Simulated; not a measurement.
# Pd3ScB, PBE: a self-consistent calculation at fixed positions

Program: an electronic-structure code (development build), plane waves with its own PAW datasets. The cell is a known structure type with other elements put in, at an estimated volume. It was generated, and needn't be a real material.

## Input

Lengths are in Å, energies in eV and positions fractional. Keys for the starting density, mixing and convergence are left out.

```yaml
crystal:
  lattice:
    - [4.05263, 0.0, 0.0]
    - [0.0, 4.05263, 0.0]
    - [0.0, 0.0, 4.05263]
  atoms:
    - { symbol: Pd, position: [0.0, 0.5, 0.5] }
    - { symbol: Pd, position: [0.5, 0.0, 0.5] }
    - { symbol: Pd, position: [0.5, 0.5, 0.0] }
    - { symbol: Sc, position: [0.0, 0.0, 0.0] }
    - { symbol: B, position: [0.5, 0.5, 0.5] }
kpoints:
  mp_grid: { grid: [5, 5, 5], shift: [0.5, 0.5, 0.5] }
magnetization:
  spin_polarized: false
scf:
  occupations: { method: fermi_dirac }
  lower_state_search: "off"
hamiltonian:
  pseudopotentials: { kind: paw }
  xc: pbe
basis:
  ecutwfc: 420
```

## Result

- Free energy: -23212.4161 eV per cell, -4642.4832 eV per atom (its zero depends on the PAW datasets)
- Energy extrapolated to zero smearing: -23212.3594 eV per cell
- Valence electrons: 68
- k-points at the start of the run: 10
- Spin: not polarised

Electrons near each atom are the smooth valence density's integral over a sphere (radii in Å: Pd 1.40, Sc 1.40, B 1.15). The spheres may overlap, only waves up to 11 Å⁻¹ are summed, and the values aren't ionic charges.

| Atom | Electrons |
|---|---|
| Pd 1 | 17.78 |
| Pd 2 | 17.78 |
| Pd 3 | 17.78 |
| Sc 4 | 9.59 |
| B 5 | 3.71 |

Long-wave Fourier components of the smooth valence density, as its integral over the cell times exp(-iG·r), in electrons:

| h k l | d, Å | Re | Im |
|---|---|---|---|
| 0 0 1 | 4.053 | -8.18 | 0.00 |
| 0 1 0 | 4.053 | -8.18 | 0.00 |
| 1 0 0 | 4.053 | -8.18 | 0.00 |
| 0 1 1 | 2.866 | -3.95 | 0.00 |
| 0 1 -1 | 2.866 | -3.95 | 0.00 |
| 1 0 1 | 2.866 | -3.95 | 0.00 |
| 1 0 -1 | 2.866 | -3.95 | 0.00 |
| 1 1 0 | 2.866 | -3.95 | 0.00 |
| 1 -1 0 | 2.866 | -3.95 | 0.00 |
| 1 1 1 | 2.340 | 31.3 | 0.00 |
| 1 1 -1 | 2.340 | 31.3 | 0.00 |
| 1 -1 1 | 2.340 | 31.3 | 0.00 |
| 1 -1 -1 | 2.340 | 31.3 | 0.00 |
| 0 0 2 | 2.026 | 27.2 | 0.00 |

This state isn't known to be the ground state.
